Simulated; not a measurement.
# Co4Ga4Er4, PBE: a self-consistent calculation at fixed positions

Program: an electronic-structure code (development build), plane waves with its own PAW datasets. The cell is strained, with displaced atoms. It was generated, and needn't be a real material.

## Input

Lengths are in Å, energies in eV and positions fractional. Keys for the starting density, mixing and convergence are left out.

```yaml
crystal:
  lattice:
    - [6.969605, -0.08867, 0.028259]
    - [-0.055315, 4.290787, 0.008137]
    - [0.028288, 0.013057, 6.963204]
  atoms:
    - { symbol: Co, position: [0.804405, 0.273513, 0.597803] }
    - { symbol: Co, position: [0.702433, 0.772029, 0.121762] }
    - { symbol: Co, position: [0.294521, 0.286208, 0.9041] }
    - { symbol: Co, position: [0.20259, 0.792501, 0.391472] }
    - { symbol: Ga, position: [0.198026, 0.252989, 0.592181] }
    - { symbol: Ga, position: [0.338005, 0.781687, 0.083978] }
    - { symbol: Ga, position: [0.70468, 0.255377, 0.934194] }
    - { symbol: Ga, position: [0.863273, 0.771462, 0.403833] }
    - { symbol: Er, position: [0.028965, 0.243795, 0.156429] }
    - { symbol: Er, position: [0.482761, 0.796893, 0.693765] }
    - { symbol: Er, position: [0.529088, 0.259574, 0.327123] }
    - { symbol: Er, position: [0.006015, 0.702621, 0.790002] }
kpoints:
  mp_grid: { grid: [3, 4, 3], shift: [0.0, 0.0, 0.0] }
magnetization:
  spin_polarized: false
scf:
  occupations: { method: fermi_dirac }
  lower_state_search: "off"
hamiltonian:
  pseudopotentials: { kind: paw }
  xc: pbe
basis:
  ecutwfc: 420
```

## Result

- Free energy: -83984.4625 eV per cell, -6998.7052 eV per atom (its zero depends on the PAW datasets)
- Energy extrapolated to zero smearing: -83983.3280 eV per cell
- Valence electrons: 208
- k-points at the start of the run: 19
- Spin: not polarised

Electrons near each atom are the smooth valence density's integral over a sphere (radii in Å: Co 1.39, Ga 1.40, Er 1.40). The spheres may overlap, only waves up to 11 Å⁻¹ are summed, and the values aren't ionic charges.

| Atom | Electrons |
|---|---|
| Co 1 | 16.70 |
| Co 2 | 16.79 |
| Co 3 | 16.86 |
| Co 4 | 16.80 |
| Ga 5 | 12.36 |
| Ga 6 | 12.37 |
| Ga 7 | 12.25 |
| Ga 8 | 12.38 |
| Er 9 | 20.19 |
| Er 10 | 20.06 |
| Er 11 | 20.10 |
| Er 12 | 20.19 |

Long-wave Fourier components of the smooth valence density, as its integral over the cell times exp(-iG·r), in electrons:

| h k l | d, Å | Re | Im |
|---|---|---|---|
| 1 0 0 | 6.968 | 3.07 | -4.20 |
| 0 0 1 | 6.963 | 0.51 | -0.55 |
| 1 0 1 | 4.946 | 3.40 | 0.60 |
| 1 0 -1 | 4.905 | -6.96 | -3.32 |
| 0 1 0 | 4.290 | 3.01 | -1.92 |
| 1 -1 0 | 3.696 | -10.3 | -2.05 |
| 0 1 1 | 3.659 | -8.05 | -12.4 |
| 0 1 -1 | 3.646 | 0.15 | 4.62 |
| 1 1 0 | 3.612 | -4.47 | -2.05 |
| 2 0 0 | 3.484 | -5.48 | -1.37 |
| 0 0 2 | 3.482 | -9.65 | -5.77 |
| 1 -1 1 | 3.265 | 8.41 | 3.85 |
| 1 -1 -1 | 3.263 | 15.9 | 27.3 |
| 1 1 1 | 3.216 | -13.8 | -13.0 |

This state isn't known to be the ground state.
